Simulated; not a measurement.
# Cu2F4, PBE +U: a self-consistent calculation at fixed positions

Program: an electronic-structure code (development build), plane waves with its own PAW datasets. The cell matches entry 1533167 of the Crystallography Open Database, at 0.970 times its volume per atom.

## Input

Lengths are in Å, energies in eV and positions fractional. Keys for the starting density, mixing and convergence are left out.

```yaml
crystal:
  lattice:
    - [3.27514803, 0.0, 0.0]
    - [0.0, 4.52225788, 0.0]
    - [-2.74210754, 0.0, 4.54385466]
  atoms:
    - { symbol: Cu, position: [0.0, 0.0, 0.0], spin: 1.0 }
    - { symbol: Cu, position: [0.0, 0.5, 0.5], spin: -1.0 }
    - { symbol: F, position: [0.2558, 0.2968, 0.2951] }
    - { symbol: F, position: [0.7442, 0.7968, 0.2049] }
    - { symbol: F, position: [0.7442, 0.7032, 0.7049] }
    - { symbol: F, position: [0.2558, 0.2032, 0.7951] }
kpoints:
  mp_grid: { grid: [6, 4, 4], shift: [0.0, 0.5, 0.0] }
magnetization:
  spin_polarized: true
scf:
  occupations: { method: fermi_dirac }
hamiltonian:
  pseudopotentials: { kind: paw }
  xc: pbe
  hubbard:
    projectors: all-electron-ortho-atomic
    sites: [{ species: Cu, l: d, u_eff: 3.51 }]
basis:
  ecutwfc: 420
```

## Result

- Free energy: -16480.6323 eV per cell, -2746.7721 eV per atom (its zero depends on the PAW datasets)
- Energy extrapolated to zero smearing: -16480.6323 eV per cell
- Valence electrons: 66
- k-points at the start of the run: 48
- Spin: collinear
- Total spin moment of the cell: about 0.0 μB

Electrons near each atom are the smooth valence density's integral over a sphere (radii in Å: Cu 1.40, F 0.96). The spheres may overlap, only waves up to 11 Å⁻¹ are summed, and the values aren't ionic charges. The spin moments are the program's own, from other spheres that don't overlap.

| Atom | Electrons | Spin moment, μB |
|---|---|---|
| Cu 1 | 18.95 | 0.73 |
| Cu 2 | 18.95 | -0.73 |
| F 3 | 6.73 | 0.00 |
| F 4 | 6.73 | 0.00 |
| F 5 | 6.73 | 0.00 |
| F 6 | 6.73 | 0.00 |

Long-wave Fourier components of the smooth valence density, as its integral over the cell times exp(-iG·r), in electrons:

| h k l | d, Å | Re | Im |
|---|---|---|---|
| 0 1 1 | 3.205 | 31.3 | 0.00 |
| 0 1 -1 | 3.205 | 31.3 | 0.00 |
| 1 0 0 | 2.804 | 27.1 | 0.00 |
| 1 1 -1 | 2.641 | 21.4 | 0.00 |
| 1 -1 -1 | 2.641 | 21.4 | 0.00 |
| 1 0 -2 | 2.510 | 16.5 | 0.00 |
| 1 1 0 | 2.383 | -17.9 | 0.00 |
| 1 -1 0 | 2.383 | 17.9 | 0.00 |
| 0 0 2 | 2.272 | 9.72 | 0.00 |
| 0 2 0 | 2.261 | 9.92 | 0.00 |
| 1 1 -2 | 2.195 | 14.5 | 0.00 |
| 1 -1 -2 | 2.195 | -14.5 | 0.00 |
| 0 1 2 | 2.030 | 8.41 | 0.00 |
| 0 1 -2 | 2.030 | -8.41 | 0.00 |

This state isn't known to be the ground state.
